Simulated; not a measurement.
# S8OsMo4, a composed functional: a self-consistent calculation at fixed positions

Program: an electronic-structure code (development build), plane waves with its own PAW datasets. The cell is a crystal's, with a point defect. It was generated, and needn't be a real material.

## Input

Lengths are in Å, energies in eV and positions fractional. Keys for the starting density, mixing and convergence are left out.

```yaml
crystal:
  lattice:
    - [0.080497, 4.935107, 4.874996]
    - [4.782308, 0.040218, 4.915276]
    - [4.741957, 4.935036, 0.080569]
  atoms:
    - { symbol: S, position: [0.984916, 0.005979, 0.028188] }
    - { symbol: S, position: [0.604278, 0.640581, 0.625077] }
    - { symbol: S, position: [0.066254, 0.647745, 0.636279] }
    - { symbol: S, position: [0.604879, 0.648113, 0.099916] }
    - { symbol: S, position: [0.605837, 0.116882, 0.635166] }
    - { symbol: S, position: [0.111288, 0.137097, 0.174679] }
    - { symbol: S, position: [0.599248, 0.130881, 0.123974] }
    - { symbol: S, position: [0.127809, 0.152691, 0.628714] }
    - { symbol: Os, position: [0.129408, 0.63397, 0.100022] }
    - { symbol: Mo, position: [0.413524, 0.411545, 0.388614] }
    - { symbol: Mo, position: [0.838866, 0.353324, 0.422497] }
    - { symbol: Mo, position: [0.420001, 0.383507, 0.822749] }
    - { symbol: Mo, position: [0.419996, 0.768949, 0.424523] }
kpoints:
  mp_grid: { grid: [3, 3, 3], shift: [0.0, 0.0, 0.0] }
magnetization:
  spin_polarized: false
scf:
  occupations: { method: tetrahedron }
  lower_state_search: "off"
hamiltonian:
  pseudopotentials: { kind: paw }
  xc: { exchange: { rpw86: 0.85, pbe: 0.15 }, correlation: pbesol }
basis:
  ecutwfc: 420
```

## Result

- Free energy: -38790.5353 eV per cell, -2983.8873 eV per atom (its zero depends on the PAW datasets)
- Valence electrons: 120
- k-points at the start of the run: 14
- Spin: not polarised

Electrons near each atom are the smooth valence density's integral over a sphere (radii in Å: S 1.32, Os 1.40, Mo 1.40). The spheres may overlap, only waves up to 11 Å⁻¹ are summed, and the values aren't ionic charges.

| Atom | Electrons |
|---|---|
| S 1 | 5.88 |
| S 2 | 6.34 |
| S 3 | 5.36 |
| S 4 | 5.72 |
| S 5 | 5.89 |
| S 6 | 5.56 |
| S 7 | 5.53 |
| S 8 | 5.42 |
| Os 9 | 15.01 |
| Mo 10 | 13.21 |
| Mo 11 | 13.14 |
| Mo 12 | 13.33 |
| Mo 13 | 13.46 |

Long-wave Fourier components of the smooth valence density, as its integral over the cell times exp(-iG·r), in electrons:

| h k l | d, Å | Re | Im |
|---|---|---|---|
| 1 1 1 | 5.654 | -12.4 | 18.0 |
| 0 1 0 | 5.592 | -24.7 | -4.45 |
| 0 0 1 | 5.528 | -12.3 | -12.8 |
| 1 0 0 | 5.527 | -14.0 | -13.4 |
| 1 0 1 | 4.915 | 12.1 | -11.5 |
| 1 1 0 | 4.854 | 18.9 | 8.15 |
| 0 1 1 | 4.721 | 12.4 | 8.15 |
| 2 1 1 | 3.467 | 13.1 | -1.79 |
| 0 1 -1 | 3.439 | -0.14 | 2.17 |
| 1 2 1 | 3.427 | 0.60 | 0.89 |
| 1 1 2 | 3.418 | 12.2 | 2.21 |
| 1 -1 0 | 3.391 | -0.42 | 4.50 |
| 1 0 -1 | 3.342 | 12.4 | -1.04 |
| 2 1 2 | 2.970 | 21.4 | 6.94 |

This state isn't known to be the ground state.
